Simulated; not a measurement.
# Zr7O16, LDA: a self-consistent calculation at fixed positions

Program: an electronic-structure code (development build), plane waves with its own PAW datasets. The cell is a crystal's, with a point defect. It was generated, and needn't be a real material.

## Input

Lengths are in Å, energies in eV and positions fractional. Keys for the starting density, mixing and convergence are left out.

```yaml
crystal:
  lattice:
    - [0.0, 5.05051909, 5.05051909]
    - [5.05051909, 0.0, 5.05051909]
    - [5.05051909, 5.05051909, 0.0]
  atoms:
    - { symbol: Zr, position: [0.0, 0.0, 0.5] }
    - { symbol: Zr, position: [0.0, 0.5, 0.0] }
    - { symbol: Zr, position: [0.0, 0.5, 0.5] }
    - { symbol: Zr, position: [0.5, 0.0, 0.0] }
    - { symbol: Zr, position: [0.5, 0.0, 0.5] }
    - { symbol: Zr, position: [0.5, 0.5, 0.0] }
    - { symbol: Zr, position: [0.5, 0.5, 0.5] }
    - { symbol: O, position: [0.125, 0.125, 0.125], spin: 0.375 }
    - { symbol: O, position: [0.125, 0.125, 0.625], spin: 0.375 }
    - { symbol: O, position: [0.125, 0.625, 0.125], spin: 0.375 }
    - { symbol: O, position: [0.125, 0.625, 0.625] }
    - { symbol: O, position: [0.625, 0.125, 0.125], spin: 0.375 }
    - { symbol: O, position: [0.625, 0.125, 0.625] }
    - { symbol: O, position: [0.625, 0.625, 0.125] }
    - { symbol: O, position: [0.625, 0.625, 0.625] }
    - { symbol: O, position: [0.375, 0.375, 0.375] }
    - { symbol: O, position: [0.375, 0.375, 0.875] }
    - { symbol: O, position: [0.375, 0.875, 0.375] }
    - { symbol: O, position: [0.375, 0.875, 0.875], spin: 0.375 }
    - { symbol: O, position: [0.875, 0.375, 0.375] }
    - { symbol: O, position: [0.875, 0.375, 0.875], spin: 0.375 }
    - { symbol: O, position: [0.875, 0.875, 0.375], spin: 0.375 }
    - { symbol: O, position: [0.875, 0.875, 0.875], spin: 0.375 }
kpoints:
  mp_grid: { grid: [3, 3, 3], shift: [0.0, 0.0, 0.0] }
magnetization:
  spin_polarized: true
scf:
  occupations: { method: fermi_dirac }
hamiltonian:
  pseudopotentials: { kind: paw }
  xc: lda
basis:
  ecutwfc: 420
total_charge: -1
```

## Result

- Free energy: -37443.1207 eV per cell, -1627.9618 eV per atom (its zero depends on the PAW datasets)
- Energy extrapolated to zero smearing: -37442.9630 eV per cell
- Valence electrons: 181
- k-points at the start of the run: 4
- Spin: collinear
- Total spin moment of the cell: about 2.1 μB

Electrons near each atom are the smooth valence density's integral over a sphere (radii in Å: Zr 1.40, O 0.95). The spheres may overlap, only waves up to 11 Å⁻¹ are summed, and the values aren't ionic charges. The spin moments are the program's own, from other spheres that don't overlap.

| Atom | Electrons | Spin moment, μB |
|---|---|---|
| Zr 1 | 10.32 | -0.01 |
| Zr 2 | 10.32 | -0.01 |
| Zr 3 | 10.32 | -0.01 |
| Zr 4 | 10.32 | -0.01 |
| Zr 5 | 10.32 | -0.01 |
| Zr 6 | 10.32 | -0.01 |
| Zr 7 | 10.33 | 0.00 |
| O 8 | 5.63 | 0.23 |
| O 9 | 5.63 | 0.23 |
| O 10 | 5.63 | 0.23 |
| O 11 | 5.79 | 0.03 |
| O 12 | 5.63 | 0.23 |
| O 13 | 5.79 | 0.03 |
| O 14 | 5.79 | 0.03 |
| O 15 | 5.79 | 0.03 |
| O 16 | 5.79 | 0.03 |
| O 17 | 5.79 | 0.03 |
| O 18 | 5.79 | 0.03 |
| O 19 | 5.63 | 0.23 |
| O 20 | 5.79 | 0.03 |
| O 21 | 5.63 | 0.23 |
| O 22 | 5.63 | 0.23 |
| O 23 | 5.63 | 0.23 |

Long-wave Fourier components of the smooth valence density, as its integral over the cell times exp(-iG·r), in electrons:

| h k l | d, Å | Re | Im |
|---|---|---|---|
| 0 0 1 | 5.832 | -9.33 | 0.00 |
| 0 1 0 | 5.832 | -9.33 | 0.00 |
| 1 0 0 | 5.832 | -9.33 | 0.00 |
| 1 1 1 | 5.832 | -9.33 | 0.00 |
| 0 1 1 | 5.051 | -8.75 | 0.00 |
| 1 0 1 | 5.051 | -8.75 | 0.00 |
| 1 1 0 | 5.051 | -8.75 | 0.00 |
| 0 1 -1 | 3.571 | -6.89 | 0.00 |
| 1 0 -1 | 3.571 | -6.89 | 0.00 |
| 1 1 2 | 3.571 | -6.89 | 0.00 |
| 1 2 1 | 3.571 | -6.89 | 0.00 |
| 1 -1 0 | 3.571 | -6.89 | 0.00 |
| 2 1 1 | 3.571 | -6.89 | 0.00 |
| 0 1 2 | 3.046 | -5.82 | 0.00 |

This state isn't known to be the ground state.
